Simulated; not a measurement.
# V2O4, PBEsol +U with spin-orbit coupling: a self-consistent calculation at fixed positions

Program: an electronic-structure code (development build), plane waves with its own PAW datasets. The cell is a known structure type with other elements put in, at an estimated volume. It was generated, and needn't be a real material.

## Input

Lengths are in Å, energies in eV and positions fractional. Keys for the starting density, mixing and convergence are left out.

```yaml
crystal:
  lattice:
    - [4.55812435, 0.0, 0.0]
    - [0.0, 4.55812435, 0.0]
    - [0.0, 0.0, 2.99629068]
  atoms:
    - { symbol: V, position: [0.0, 0.0, 0.0] }
    - { symbol: V, position: [0.5, 0.5, 0.5] }
    - { symbol: O, position: [0.304, 0.304, 0.0] }
    - { symbol: O, position: [0.696, 0.696, 0.0] }
    - { symbol: O, position: [0.804, 0.196, 0.5] }
    - { symbol: O, position: [0.196, 0.804, 0.5] }
kpoints:
  mp_grid: { grid: [4, 4, 6], shift: [0.0, 0.0, 0.5] }
magnetization:
  noncollinear: true
  spin_orbit: true
scf:
  occupations: { method: fermi_dirac }
hamiltonian:
  pseudopotentials: { kind: paw_fr }
  xc: pbesol
  hubbard:
    projectors: all-electron-ortho-atomic
    sites: [{ species: V, l: d, u_eff: 6.09 }]
basis:
  ecutwfc: 420
```

## Result

- Free energy: -8006.0419 eV per cell, -1334.3403 eV per atom (its zero depends on the PAW datasets)
- Energy extrapolated to zero smearing: -8006.0261 eV per cell
- Valence electrons: 50
- k-points at the start of the run: 48 (the crystal's symmetry wasn't imposed)
- Spin: spinor wavefunctions, with every site's spin moment under 0.01 μB

Electrons near each atom are the smooth valence density's integral over a sphere (radii in Å: V 1.40, O 0.95). The spheres may overlap, only waves up to 11 Å⁻¹ are summed, and the values aren't ionic charges.

| Atom | Electrons |
|---|---|
| V 1 | 12.94 |
| V 2 | 13.02 |
| O 3 | 5.72 |
| O 4 | 5.72 |
| O 5 | 5.72 |
| O 6 | 5.72 |

Eigenvalues of the Hubbard occupation matrices (spin and orbital together):

- V 1 3d: 0.11 0.11 0.18 0.18 0.34 0.34 0.37 0.37 0.53 0.53
- V 2 3d: 0.09 0.09 0.12 0.12 0.25 0.25 0.27 0.27 0.85 0.85

Long-wave Fourier components of the smooth valence density, as its integral over the cell times exp(-iG·r), in electrons:

| h k l | d, Å | Re | Im |
|---|---|---|---|
| 0 1 0 | 4.558 | -0.09 | 0.00 |
| 1 0 0 | 4.558 | -0.09 | 0.00 |
| 1 1 0 | 3.223 | 18.9 | 0.00 |
| 1 -1 0 | 3.223 | 19.0 | 0.00 |
| 0 1 1 | 2.504 | 8.91 | 0.00 |
| 0 1 -1 | 2.504 | 8.91 | 0.00 |
| 1 0 1 | 2.504 | 8.91 | 0.00 |
| 1 0 -1 | 2.504 | 8.91 | 0.00 |
| 0 2 0 | 2.279 | 1.96 | 0.00 |
| 2 0 0 | 2.279 | 1.96 | 0.00 |
| 1 1 1 | 2.195 | -12.2 | 0.00 |
| 1 1 -1 | 2.195 | -12.2 | 0.00 |
| 1 -1 1 | 2.195 | 12.1 | 0.00 |
| 1 -1 -1 | 2.195 | 12.1 | 0.00 |

A later search on this cell and these settings reached a state 335 meV per atom lower, so the state above isn't the ground state.
